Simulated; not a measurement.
# NaVSe2, B3LYP: a self-consistent calculation at fixed positions

Program: an electronic-structure code (development build), plane waves with its own PAW datasets. The cell is a known structure type with other elements put in, at an estimated volume. It was generated, and needn't be a real material.

## Input

Lengths are in Å, energies in eV and positions fractional. Keys for the starting density, mixing and convergence are left out.

```yaml
crystal:
  lattice:
    - [1.862858, 3.226557, 0.0]
    - [-1.862858, 3.226557, 0.0]
    - [0.0, -2.151038, 6.786675]
  atoms:
    - { symbol: Na, position: [0.5, 0.5, 0.5] }
    - { symbol: V, position: [0.0, 0.0, 0.0], spin: 2.0 }
    - { symbol: Se, position: [0.2656, 0.2656, 0.7968] }
    - { symbol: Se, position: [0.7344, 0.7344, 0.2032] }
kpoints:
  mp_grid: { grid: [6, 6, 3], shift: [0, 0, 0] }
magnetization:
  spin_polarized: true
scf:
  occupations: { method: gaussian, width: 0.0962 }
hamiltonian:
  pseudopotentials: { kind: paw }
  xc: b3lyp
basis:
  ecutwfc: 420
```

## Result

- Free energy: -15370.0121 eV per cell, -3842.5030 eV per atom (its zero depends on the PAW datasets)
- Energy extrapolated to zero smearing: -15370.0121 eV per cell
- Valence electrons: 54
- k-points at the start of the run: 34
- Spin: collinear
- Total spin moment of the cell: about 2.0 μB

Electrons near each atom are the smooth valence density's integral over a sphere (radii in Å: Na 1.40, V 1.40, Se 1.40). The spheres may overlap, only waves up to 11 Å⁻¹ are summed, and the values aren't ionic charges. The spin moments are the program's own, from other spheres that don't overlap.

| Atom | Electrons | Spin moment, μB |
|---|---|---|
| Na 1 | 8.29 | 0.00 |
| V 2 | 12.08 | 1.82 |
| Se 3 | 15.23 | -0.03 |
| Se 4 | 15.23 | -0.03 |

Long-wave Fourier components of the smooth valence density, as its integral over the cell times exp(-iG·r), in electrons:

| h k l | d, Å | Re | Im |
|---|---|---|---|
| 0 0 1 | 6.787 | 12.0 | 0.00 |
| 0 0 2 | 3.393 | -3.73 | 0.00 |
| 0 1 0 | 3.187 | -0.42 | 0.00 |
| 1 1 -1 | 3.187 | -0.42 | 0.00 |
| 1 0 0 | 3.187 | -0.42 | 0.00 |
| 0 1 -1 | 3.076 | -6.74 | 0.00 |
| 1 1 0 | 3.076 | -6.74 | 0.00 |
| 1 0 -1 | 3.076 | -6.74 | 0.00 |
| 0 1 1 | 2.725 | 33.0 | 0.00 |
| 1 0 1 | 2.725 | 33.0 | 0.00 |
| 1 1 -2 | 2.725 | 33.0 | 0.00 |
| 0 1 -2 | 2.529 | -7.98 | 0.00 |
| 1 1 1 | 2.529 | -7.98 | 0.00 |
| 1 0 -2 | 2.529 | -7.98 | 0.00 |

This state isn't known to be the ground state.
